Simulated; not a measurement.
# Br2N4C6, PBE: a self-consistent calculation at fixed positions

Program: an electronic-structure code (development build), plane waves with its own PAW datasets. The cell is a known structure type with other elements put in, then strained and with its atoms displaced. It was generated, and needn't be a real material.

## Input

Lengths are in Å, energies in eV and positions fractional. Keys for the starting density, mixing and convergence are left out.

```yaml
crystal:
  lattice:
    - [4.685315, 3.967825, -0.009195]
    - [4.671982, -3.952123, -0.037066]
    - [0.731874, -0.017196, -5.228868]
  atoms:
    - { symbol: Br, position: [0.232919, 0.238534, 0.377144] }
    - { symbol: Br, position: [0.755995, 0.752746, 0.601255] }
    - { symbol: "N", position: [0.804396, 0.406986, 0.186601] }
    - { symbol: "N", position: [0.58994, 0.203087, 0.814063] }
    - { symbol: "N", position: [0.214139, 0.582006, 0.824919] }
    - { symbol: "N", position: [0.414978, 0.793297, 0.169364] }
    - { symbol: C, position: [0.104505, 0.10361, 0.177684] }
    - { symbol: C, position: [0.896387, 0.898501, 0.829302] }
    - { symbol: C, position: [0.897674, 0.218947, 0.089959] }
    - { symbol: C, position: [0.797506, 0.095143, 0.912852] }
    - { symbol: C, position: [0.106471, 0.78732, 0.923149] }
    - { symbol: C, position: [0.217646, 0.894125, 0.100587] }
kpoints:
  mp_grid: { grid: [3, 3, 4], shift: [0.5, 0.0, 0.0] }
magnetization:
  spin_polarized: false
scf:
  occupations: { method: fermi_dirac }
  lower_state_search: "off"
hamiltonian:
  pseudopotentials: { kind: paw }
  xc: pbe
basis:
  ecutwfc: 420
```

## Result

- Free energy: -8592.4949 eV per cell, -716.0412 eV per atom (its zero depends on the PAW datasets)
- Energy extrapolated to zero smearing: -8592.3333 eV per cell
- Valence electrons: 58
- k-points at the start of the run: 19
- Spin: not polarised

Electrons near each atom are the smooth valence density's integral over a sphere (radii in Å: Br 1.40, N 1.02, C 1.06). The spheres may overlap, only waves up to 11 Å⁻¹ are summed, and the values aren't ionic charges.

| Atom | Electrons |
|---|---|
| Br 1 | 6.35 |
| Br 2 | 6.06 |
| N 3 | 4.81 |
| N 4 | 4.58 |
| N 5 | 4.60 |
| N 6 | 4.80 |
| C 7 | 4.56 |
| C 8 | 4.45 |
| C 9 | 4.82 |
| C 10 | 4.69 |
| C 11 | 4.55 |
| C 12 | 4.87 |

Long-wave Fourier components of the smooth valence density, as the integral over the cell of the density times exp(-iG·r), in electrons:

| h k l | d, Å | Re | Im |
|---|---|---|---|
| 1 0 0 | 6.032 | 7.98 | -0.12 |
| 0 1 0 | 6.006 | 7.57 | -0.06 |
| 0 0 1 | 5.225 | 13.6 | -0.99 |
| 1 1 0 | 4.630 | 6.10 | -0.89 |
| 0 1 1 | 4.150 | -1.52 | 0.05 |
| 1 0 1 | 4.134 | -1.99 | -1.73 |
| 1 -1 0 | 3.960 | -2.23 | 0.93 |
| 1 0 -1 | 3.788 | 10.5 | 0.07 |
| 0 1 -1 | 3.763 | 10.3 | 0.41 |
| 1 1 1 | 3.742 | -6.98 | 0.64 |
| 1 1 -1 | 3.242 | 33.4 | -0.15 |
| 1 -1 -1 | 3.167 | -9.38 | 0.49 |
| 1 -1 1 | 3.145 | -9.79 | 0.99 |
| 2 0 0 | 3.016 | -9.37 | 0.54 |

This state isn't known to be the ground state.
